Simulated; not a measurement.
# Sr2BFeAs6, PBE: a self-consistent calculation at fixed positions

Program: an electronic-structure code (development build), plane waves with its own PAW datasets. The cell is a known structure type with other elements put in, at an estimated volume. It was generated, and needn't be a real material.

## Input

Lengths are in Å, energies in eV and positions fractional. Keys for the starting density, mixing and convergence are left out.

```yaml
crystal:
  lattice:
    - [0.0, 6.488396, 0.0]
    - [6.488396, 0.0, 0.0]
    - [3.244198, 3.244198, -4.603374]
  atoms:
    - { symbol: Sr, position: [0.75, 0.25, 0.5] }
    - { symbol: Sr, position: [0.25, 0.75, 0.5] }
    - { symbol: B, position: [0.5, 0.5, 0.0] }
    - { symbol: Fe, position: [0.0, 0.0, 0.0] }
    - { symbol: As, position: [0.235, 0.235, 0.53] }
    - { symbol: As, position: [0.765, 0.765, 0.47] }
    - { symbol: As, position: [0.248, 0.248, 0.0] }
    - { symbol: As, position: [0.248, 0.752, 0.0] }
    - { symbol: As, position: [0.752, 0.752, 0.0] }
    - { symbol: As, position: [0.752, 0.248, 0.0] }
kpoints:
  mp_grid: { grid: [4, 4, 4], shift: [0.0, 0.0, 0.5] }
magnetization:
  spin_polarized: false
scf:
  occupations: { method: fermi_dirac }
  lower_state_search: "off"
hamiltonian:
  pseudopotentials: { kind: paw }
  xc: pbe
basis:
  ecutwfc: 420
```

## Result

- Free energy: -40860.1628 eV per cell, -4086.0163 eV per atom (its zero depends on the PAW datasets)
- Energy extrapolated to zero smearing: -40860.0302 eV per cell
- Valence electrons: 129
- k-points at the start of the run: 11
- Spin: not polarised

Electrons near each atom are the smooth valence density's integral over a sphere (radii in Å: Sr 1.40, B 1.15, Fe 1.40, As 1.40). The spheres may overlap, only waves up to 11 Å⁻¹ are summed, and the values aren't ionic charges.

| Atom | Electrons |
|---|---|
| Sr 1 | 8.12 |
| Sr 2 | 8.12 |
| B 3 | 2.51 |
| Fe 4 | 16.85 |
| As 5 | 14.14 |
| As 6 | 14.14 |
| As 7 | 14.07 |
| As 8 | 14.07 |
| As 9 | 14.07 |
| As 10 | 14.07 |

Long-wave Fourier components of the smooth valence density, as its integral over the cell times exp(-iG·r), in electrons:

| h k l | d, Å | Re | Im |
|---|---|---|---|
| 0 1 0 | 5.304 | 15.0 | 0.00 |
| 0 1 1 | 5.304 | 15.0 | 0.00 |
| 1 0 0 | 5.304 | 15.0 | 0.00 |
| 1 0 1 | 5.304 | 15.0 | 0.00 |
| 0 0 1 | 4.603 | 27.4 | 0.00 |
| 1 1 1 | 4.588 | 27.0 | 0.00 |
| 1 -1 0 | 4.588 | 27.0 | 0.00 |
| 1 1 0 | 3.250 | 2.75 | 0.00 |
| 1 1 2 | 3.250 | 2.75 | 0.00 |
| 1 -1 1 | 3.250 | 2.75 | 0.00 |
| 1 -1 -1 | 3.250 | 2.75 | 0.00 |
| 0 2 1 | 3.244 | 2.37 | 0.00 |
| 2 0 1 | 3.244 | 2.37 | 0.00 |
| 0 1 2 | 2.774 | 5.08 | 0.00 |

This state isn't known to be the ground state.
